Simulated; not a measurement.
# Cu2O4Cs2Ni, a composed functional: a self-consistent calculation at fixed positions

Program: an electronic-structure code (development build), plane waves with its own PAW datasets. The cell is a crystal's, with a point defect. It was generated, and needn't be a real material.

## Input

Lengths are in Å, energies in eV and positions fractional. Keys for the starting density, mixing and convergence are left out.

```yaml
crystal:
  lattice:
    - [5.318769, 0.072401, -0.024633]
    - [2.574848, -6.426522, -0.091914]
    - [0.025624, -0.070913, -5.5446]
  atoms:
    - { symbol: Cu, position: [0.957778, 0.02432, 0.759869] }
    - { symbol: Cu, position: [0.978119, 0.006223, 0.285969] }
    - { symbol: O, position: [0.064877, 0.815823, 0.024367] }
    - { symbol: O, position: [0.906692, 0.195766, 0.481124] }
    - { symbol: O, position: [0.881184, 0.208712, 0.004523] }
    - { symbol: O, position: [0.110885, 0.77931, 0.518451] }
    - { symbol: Cs, position: [0.310522, 0.381188, 0.768811] }
    - { symbol: Cs, position: [0.63953, 0.662909, 0.258681] }
    - { symbol: Ni, position: [0.276432, 0.159882, 0.231476] }
kpoints:
  mp_grid: { grid: [4, 3, 3], shift: [0.5, 0.0, 0.0] }
magnetization:
  spin_polarized: false
scf:
  occupations: { method: fermi_dirac }
  lower_state_search: "off"
hamiltonian:
  pseudopotentials: { kind: paw }
  xc: { exchange: { rpw86: 0.4, rpbe: 0.6 }, correlation: pbe }
total_charge: -2
basis:
  ecutwfc: 420
```

## Result

- Free energy: -32792.8083 eV per cell, -3643.6454 eV per atom (its zero depends on the PAW datasets)
- Energy extrapolated to zero smearing: -32792.6903 eV per cell
- Valence electrons: 100
- k-points at the start of the run: 18
- Spin: not polarised

Electrons near each atom are the smooth valence density's integral over a sphere (radii in Å: Cu 1.40, O 0.95, Cs 1.40, Ni 1.38). The spheres may overlap, only waves up to 11 Å⁻¹ are summed, and the values aren't ionic charges.

| Atom | Electrons |
|---|---|
| Cu 1 | 19.35 |
| Cu 2 | 20.11 |
| O 3 | 5.61 |
| O 4 | 5.77 |
| O 5 | 5.63 |
| O 6 | 5.59 |
| Cs 7 | 6.77 |
| Cs 8 | 6.76 |
| Ni 9 | 17.43 |

Long-wave Fourier components of the smooth valence density, as its integral over the cell times exp(-iG·r), in electrons:

| h k l | d, Å | Re | Im |
|---|---|---|---|
| 0 1 0 | 6.459 | 42.5 | -16.5 |
| 0 0 1 | 5.543 | -0.46 | -17.1 |
| 1 0 0 | 4.964 | 42.7 | -9.18 |
| 1 1 0 | 4.871 | 32.2 | -1.56 |
| 0 1 1 | 4.260 | -5.30 | -12.3 |
| 0 1 -1 | 4.155 | 3.00 | 6.71 |
| 1 0 -1 | 3.699 | 6.35 | -3.48 |
| 1 0 1 | 3.697 | -11.5 | 2.21 |
| 1 1 1 | 3.693 | -18.4 | 13.5 |
| 1 1 -1 | 3.626 | 9.88 | -12.9 |
| 1 -1 0 | 3.391 | 40.5 | 1.09 |
| 1 2 0 | 3.303 | 18.0 | 7.20 |
| 0 2 0 | 3.230 | 6.20 | -18.1 |
| 1 -1 -1 | 2.911 | 12.9 | 8.88 |

This state isn't known to be the ground state.
